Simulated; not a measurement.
# TbCu5, PBE: a self-consistent calculation at fixed positions

Program: an electronic-structure code (development build), plane waves with its own PAW datasets. The cell is a known structure type with other elements put in, then strained and with its atoms displaced. It was generated, and needn't be a real material.

## Input

Lengths are in Å, energies in eV and positions fractional. Keys for the starting density, mixing and convergence are left out.

```yaml
crystal:
  lattice:
    - [5.03034, -0.050761, -0.039917]
    - [-2.55913, 4.377274, -0.018998]
    - [-0.032083, -0.036155, 4.081806]
  atoms:
    - { symbol: Tb, position: [0.024052, 0.999612, 0.025496] }
    - { symbol: Cu, position: [0.344384, 0.663402, 0.990776] }
    - { symbol: Cu, position: [0.660913, 0.307441, 0.975467] }
    - { symbol: Cu, position: [0.493382, 0.002033, 0.544589] }
    - { symbol: Cu, position: [0.506395, 0.477244, 0.490529] }
    - { symbol: Cu, position: [0.022078, 0.496247, 0.5237] }
kpoints:
  mp_grid: { grid: [4, 4, 5], shift: [0.0, 0.5, 0.5] }
magnetization:
  spin_polarized: false
scf:
  occupations: { method: fermi_dirac }
  lower_state_search: "off"
hamiltonian:
  pseudopotentials: { kind: paw }
  xc: pbe
basis:
  ecutwfc: 420
```

## Result

- Free energy: -43065.1545 eV per cell, -7177.5257 eV per atom (its zero depends on the PAW datasets)
- Energy extrapolated to zero smearing: -43064.6975 eV per cell
- Valence electrons: 114
- k-points at the start of the run: 40
- Spin: not polarised

Electrons near each atom are the smooth valence density's integral over a sphere (radii in Å: Tb 1.40, Cu 1.40). The spheres may overlap, only waves up to 11 Å⁻¹ are summed, and the values aren't ionic charges.

| Atom | Electrons |
|---|---|
| Tb 1 | 16.90 |
| Cu 2 | 18.75 |
| Cu 3 | 18.86 |
| Cu 4 | 18.90 |
| Cu 5 | 18.78 |
| Cu 6 | 18.77 |

Long-wave Fourier components of the smooth valence density, as its integral over the cell times exp(-iG·r), in electrons:

| h k l | d, Å | Re | Im |
|---|---|---|---|
| 1 -1 0 | 4.393 | -19.3 | -1.64 |
| 0 1 0 | 4.351 | -16.3 | -4.27 |
| 1 0 0 | 4.316 | -20.4 | -4.23 |
| 0 0 1 | 4.081 | -1.68 | 7.17 |
| 0 1 -1 | 3.004 | 12.4 | 1.95 |
| 1 0 -1 | 3.000 | 10.8 | 4.92 |
| 1 -1 -1 | 2.997 | 9.99 | 11.6 |
| 1 -1 1 | 2.983 | 10.9 | -9.48 |
| 0 1 1 | 2.950 | 14.9 | 1.25 |
| 1 0 1 | 2.932 | 8.71 | -4.05 |
| 1 -2 0 | 2.535 | 23.1 | -5.92 |
| 2 -1 0 | 2.514 | 23.4 | 1.86 |
| 1 1 0 | 2.491 | 22.7 | 3.00 |
| 2 -2 0 | 2.197 | 32.1 | -7.09 |

This state isn't known to be the ground state.
